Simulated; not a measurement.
# Si4Tm2, PBE with spin-orbit coupling: a self-consistent calculation at fixed positions

Program: an electronic-structure code (development build), plane waves with its own PAW datasets. The cell matches entry 1541214 of the Crystallography Open Database, at 0.978 times its volume per atom.

## Input

Lengths are in Å, energies in eV and positions fractional. Keys for the starting density, mixing and convergence are left out.

```yaml
crystal:
  lattice:
    - [7.46391408, 0.0, 0.0]
    - [-1.86597852, 3.23197405, 0.0]
    - [0.0, 0.0, 4.03964499]
  atoms:
    - { symbol: Si, position: [0.16665, 0.6667, 0.5] }
    - { symbol: Si, position: [0.66665, 0.6667, 0.5] }
    - { symbol: Si, position: [0.3333, 0.3333, 0.5] }
    - { symbol: Si, position: [0.8333, 0.3333, 0.5] }
    - { symbol: Tm, position: [0.0, 0.0, 0.0], spin: 2, spin_axis: [1.0, 0.0, 0.0] }
    - { symbol: Tm, position: [0.5, 0.0, 0.0], spin: 2, spin_axis: [1.0, 0.0, 0.0] }
kpoints:
  mp_grid: { grid: [3, 6, 5], shift: [0.0, 0.0, 0.0] }
magnetization:
  noncollinear: true
  spin_orbit: true
scf:
  occupations: { method: methfessel_paxton, width: 0.01 }
hamiltonian:
  pseudopotentials: { kind: paw_fr }
  xc: pbe
basis:
  ecutwfc: 420
```

## Result

- Free energy: -28398.5201 eV per cell, -4733.0867 eV per atom (its zero depends on the PAW datasets)
- Energy extrapolated to zero smearing: -28398.5201 eV per cell
- Valence electrons: 62
- k-points at the start of the run: 50
- Spin: spinor wavefunctions
- Total spin moment of the cell: about (-0.1, 0.2, 0.0) μB

Electrons near each atom are the smooth valence density's integral over a sphere (radii in Å: Si 1.40, Tm 1.40). The spheres may overlap, only waves up to 11 Å⁻¹ are summed, and the values aren't ionic charges. The spin moments are the program's own, under a smooth weight round each atom that overlaps its neighbours', so an atom can show some of a neighbour's spin and they needn't add up to the total.

| Atom | Electrons | Spin moment (x, y, z), μB |
|---|---|---|
| Si 1 | 4.13 | -0.01, 0.00, 0.00 |
| Si 2 | 4.13 | -0.01, 0.00, 0.00 |
| Si 3 | 4.13 | -0.01, 0.00, 0.00 |
| Si 4 | 4.13 | -0.01, 0.00, 0.00 |
| Tm 5 | 21.10 | -0.04, 0.12, 0.00 |
| Tm 6 | 21.10 | -0.04, 0.12, 0.00 |

Long-wave Fourier components of the smooth valence density, as its integral over the cell times exp(-iG·r), in electrons:

| h k l | d, Å | Re | Im |
|---|---|---|---|
| 0 0 1 | 4.040 | 28.4 | 0.00 |
| 0 1 0 | 3.232 | 30.1 | 0.00 |
| 2 0 0 | 3.232 | 30.1 | 0.00 |
| 2 -1 0 | 3.232 | 30.1 | 0.00 |
| 0 1 1 | 2.524 | 29.3 | 0.00 |
| 0 1 -1 | 2.524 | 29.3 | 0.00 |
| 2 0 1 | 2.524 | 29.3 | 0.00 |
| 2 0 -1 | 2.524 | 29.3 | 0.00 |
| 2 -1 1 | 2.524 | 29.3 | 0.00 |
| 2 -1 -1 | 2.524 | 29.3 | 0.00 |
| 0 0 2 | 2.020 | 23.6 | 0.00 |
| 2 1 0 | 1.866 | 21.1 | 0.00 |
| 2 -2 0 | 1.866 | 21.2 | 0.00 |
| 4 -1 0 | 1.866 | 21.2 | 0.00 |

A later search on this cell and these settings reached a state 4.3 meV per atom lower, so the state above isn't the ground state. An open f shell has many self-consistent states, and a run often ends in a higher one.
